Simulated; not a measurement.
# Nb2S2C, PBE with spin-orbit coupling: a self-consistent calculation at fixed positions

Program: an electronic-structure code (development build), plane waves with its own PAW datasets. The cell matches entry 1532143 of the Crystallography Open Database, at 1.030 times its volume per atom.

## Input

Lengths are in Å, energies in eV and positions fractional. Keys for the starting density, mixing and convergence are left out.

```yaml
crystal:
  lattice:
    - [1.653306, 2.863603, 0.0]
    - [-1.653306, 2.863603, 0.0]
    - [0.0, -1.909069, 8.572882]
  atoms:
    - { symbol: Nb, position: [0.374, 0.374, 0.122], spin: 1, spin_axis: [0.0, -0.21736, 0.97609] }
    - { symbol: Nb, position: [0.626, 0.626, 0.878], spin: 1, spin_axis: [0.0, -0.21736, 0.97609] }
    - { symbol: S, position: [0.23, 0.23, 0.69] }
    - { symbol: S, position: [0.77, 0.77, 0.31] }
    - { symbol: C, position: [0.0, 0.0, 0.0] }
kpoints:
  mp_grid: { grid: [6, 6, 2], shift: [0.5, 0.5, 0.5] }
magnetization:
  noncollinear: true
  spin_orbit: true
scf:
  occupations: { method: cold, width: 0.1296 }
hamiltonian:
  pseudopotentials: { kind: paw_fr }
  xc: pbe
basis:
  ecutwfc: 420
```

## Result

- Free energy: -11165.6447 eV per cell, -2233.1289 eV per atom (its zero depends on the PAW datasets)
- Energy extrapolated to zero smearing: -11165.6441 eV per cell
- Valence electrons: 42
- k-points at the start of the run: 21
- Spin: spinor wavefunctions, with every site's spin moment under 0.01 μB

Electrons near each atom are the smooth valence density's integral over a sphere (radii in Å: Nb 1.40, S 1.32, C 1.06). The spheres may overlap, only waves up to 11 Å⁻¹ are summed, and the values aren't ionic charges.

| Atom | Electrons |
|---|---|
| Nb 1 | 11.78 |
| Nb 2 | 11.78 |
| S 3 | 5.39 |
| S 4 | 5.39 |
| C 5 | 4.14 |

Long-wave Fourier components of the smooth valence density, as its integral over the cell times exp(-iG·r), in electrons:

| h k l | d, Å | Re | Im |
|---|---|---|---|
| 0 0 1 | 8.573 | 16.8 | 0.00 |
| 0 0 2 | 4.286 | -1.96 | 0.00 |
| 0 0 3 | 2.858 | -1.92 | 0.00 |
| 0 1 0 | 2.846 | -6.09 | 0.00 |
| 1 0 0 | 2.846 | -6.09 | 0.00 |
| 1 1 -1 | 2.846 | -6.09 | 0.00 |
| 0 1 -1 | 2.795 | -2.41 | 0.00 |
| 1 0 -1 | 2.795 | -2.41 | 0.00 |
| 1 1 0 | 2.795 | -2.40 | 0.00 |
| 0 1 1 | 2.616 | -5.86 | 0.00 |
| 1 0 1 | 2.616 | -5.86 | 0.00 |
| 1 1 -2 | 2.616 | -5.86 | 0.00 |
| 0 1 -2 | 2.502 | 11.3 | 0.00 |
| 1 0 -2 | 2.502 | 11.3 | 0.00 |

This state isn't known to be the ground state.
